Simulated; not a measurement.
# Sn4Ni4Y4, r2SCAN with spin-orbit coupling: a self-consistent calculation at fixed positions

Program: an electronic-structure code (development build), plane waves with its own PAW datasets. The cell matches entry 1522793 of the Crystallography Open Database, at 0.987 times its volume per atom.

## Input

Lengths are in Å, energies in eV and positions fractional. Keys for the starting density, mixing and convergence are left out.

```yaml
crystal:
  lattice:
    - [7.104208, 0.0, 0.0]
    - [0.0, 4.428804, 0.0]
    - [0.0, 0.0, 7.641877]
  atoms:
    - { symbol: Sn, position: [0.301, 0.25, 0.41] }
    - { symbol: Sn, position: [0.199, 0.75, 0.91] }
    - { symbol: Sn, position: [0.801, 0.25, 0.09] }
    - { symbol: Sn, position: [0.699, 0.75, 0.59] }
    - { symbol: Ni, position: [0.199, 0.25, 0.09] }
    - { symbol: Ni, position: [0.301, 0.75, 0.59] }
    - { symbol: Ni, position: [0.699, 0.25, 0.41] }
    - { symbol: Ni, position: [0.801, 0.75, 0.91] }
    - { symbol: "Y", position: [0.0, 0.25, 0.7] }
    - { symbol: "Y", position: [0.5, 0.75, 0.2] }
    - { symbol: "Y", position: [0.5, 0.25, 0.8] }
    - { symbol: "Y", position: [0.0, 0.75, 0.3] }
kpoints:
  mp_grid: { grid: [3, 4, 3], shift: [0.5, 0.0, 0.5] }
magnetization:
  noncollinear: true
  spin_orbit: true
scf:
  occupations: { method: fermi_dirac }
hamiltonian:
  pseudopotentials: { kind: paw_fr }
  xc: r2scan
basis:
  ecutwfc: 500
```

## Result

- Free energy: -62917.4544 eV per cell, -5243.1212 eV per atom (its zero depends on the PAW datasets)
- Energy extrapolated to zero smearing: -62917.3575 eV per cell
- Valence electrons: 172
- k-points at the start of the run: 12
- Spin: spinor wavefunctions, with every site's spin moment under 0.01 μB

Electrons near each atom are the smooth valence density's integral over a sphere (radii in Å: Sn 1.40, Ni 1.38, Y 1.40). The spheres may overlap, only waves up to 11 Å⁻¹ are summed, and the values aren't ionic charges.

| Atom | Electrons |
|---|---|
| Sn 1 | 12.55 |
| Sn 2 | 12.55 |
| Sn 3 | 12.55 |
| Sn 4 | 12.55 |
| Ni 5 | 17.69 |
| Ni 6 | 17.69 |
| Ni 7 | 17.69 |
| Ni 8 | 17.69 |
| Y 9 | 8.89 |
| Y 10 | 8.89 |
| Y 11 | 8.89 |
| Y 12 | 8.89 |

Long-wave Fourier components of the smooth valence density, as its integral over the cell times exp(-iG·r), in electrons:

| h k l | d, Å | Re | Im |
|---|---|---|---|
| 1 0 1 | 5.203 | 19.4 | 0.00 |
| 1 0 -1 | 5.203 | 19.4 | 0.00 |
| 0 1 1 | 3.832 | -28.2 | 0.00 |
| 0 1 -1 | 3.832 | 28.2 | 0.00 |
| 0 0 2 | 3.821 | 20.9 | 0.00 |
| 2 0 0 | 3.552 | -52.4 | 0.00 |
| 1 1 1 | 3.373 | -17.3 | 0.00 |
| 1 1 -1 | 3.373 | -17.3 | 0.00 |
| 1 -1 1 | 3.373 | 17.3 | 0.00 |
| 1 -1 -1 | 3.373 | 17.3 | 0.00 |
| 1 0 2 | 3.365 | -18.6 | 0.00 |
| 1 0 -2 | 3.365 | 18.6 | 0.00 |
| 2 0 1 | 3.221 | -6.92 | 0.00 |
| 2 0 -1 | 3.221 | 6.92 | 0.00 |

This state isn't known to be the ground state.
